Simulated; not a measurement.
# RuMo2B2, revPBE with spin-orbit coupling: a self-consistent calculation at fixed positions

Program: an electronic-structure code (development build), plane waves with its own PAW datasets. The cell is a known structure type with other elements put in, at an estimated volume. It was generated, and needn't be a real material.

## Input

Lengths are in Å, energies in eV and positions fractional. Keys for the starting density, mixing and convergence are left out.

```yaml
crystal:
  lattice:
    - [0.0, 0.0, 3.26268]
    - [3.62691, -2.33415, 1.63134]
    - [3.62691, 2.33415, -1.63134]
  atoms:
    - { symbol: Ru, position: [0.0, 0.0, 0.0] }
    - { symbol: Mo, position: [0.5, 0.7, 0.7] }
    - { symbol: Mo, position: [0.5, 0.3, 0.3] }
    - { symbol: B, position: [0.8, 0.7, 0.3] }
    - { symbol: B, position: [0.2, 0.3, 0.7] }
kpoints:
  mp_grid: { grid: [7, 5, 5], shift: [0.0, 0.5, 0.5] }
magnetization:
  noncollinear: true
  spin_orbit: true
scf:
  occupations: { method: fermi_dirac, width: 0.0113 }
hamiltonian:
  pseudopotentials: { kind: paw_fr }
  xc: revpbe
basis:
  ecutwfc: 420
```

## Result

- Free energy: -16124.8930 eV per cell, -3224.9786 eV per atom (its zero depends on the PAW datasets)
- Energy extrapolated to zero smearing: -16124.8922 eV per cell
- Valence electrons: 50
- k-points at the start of the run: 54
- Spin: spinor wavefunctions, with every site's spin moment under 0.01 μB

Electrons near each atom are the smooth valence density's integral over a sphere (radii in Å: Ru 1.40, Mo 1.40, B 1.15). The spheres may overlap, only waves up to 11 Å⁻¹ are summed, and the values aren't ionic charges.

| Atom | Electrons |
|---|---|
| Ru 1 | 15.88 |
| Mo 2 | 12.88 |
| Mo 3 | 12.88 |
| B 4 | 3.23 |
| B 5 | 3.23 |

Long-wave Fourier components of the smooth valence density, as its integral over the cell times exp(-iG·r), in electrons:

| h k l | d, Å | Re | Im |
|---|---|---|---|
| 0 1 0 | 3.926 | 4.60 | 0.00 |
| 0 0 1 | 3.926 | 4.60 | 0.00 |
| 0 1 1 | 3.627 | -0.06 | 0.00 |
| 1 1 0 | 2.975 | 11.6 | 0.00 |
| 1 0 -1 | 2.975 | 11.6 | 0.00 |
| 1 0 0 | 2.674 | -4.14 | 0.00 |
| 1 1 -1 | 2.674 | -4.14 | 0.00 |
| 0 1 -1 | 2.334 | 17.1 | 0.00 |
| 1 2 0 | 2.152 | 14.8 | 0.00 |
| 1 -1 -1 | 2.152 | 14.8 | 0.00 |
| 1 1 1 | 2.152 | 14.8 | 0.00 |
| 1 0 -2 | 2.152 | 14.8 | 0.00 |
| 0 2 1 | 2.147 | 14.0 | 0.00 |
| 0 1 2 | 2.147 | 14.0 | 0.00 |

This state isn't known to be the ground state.
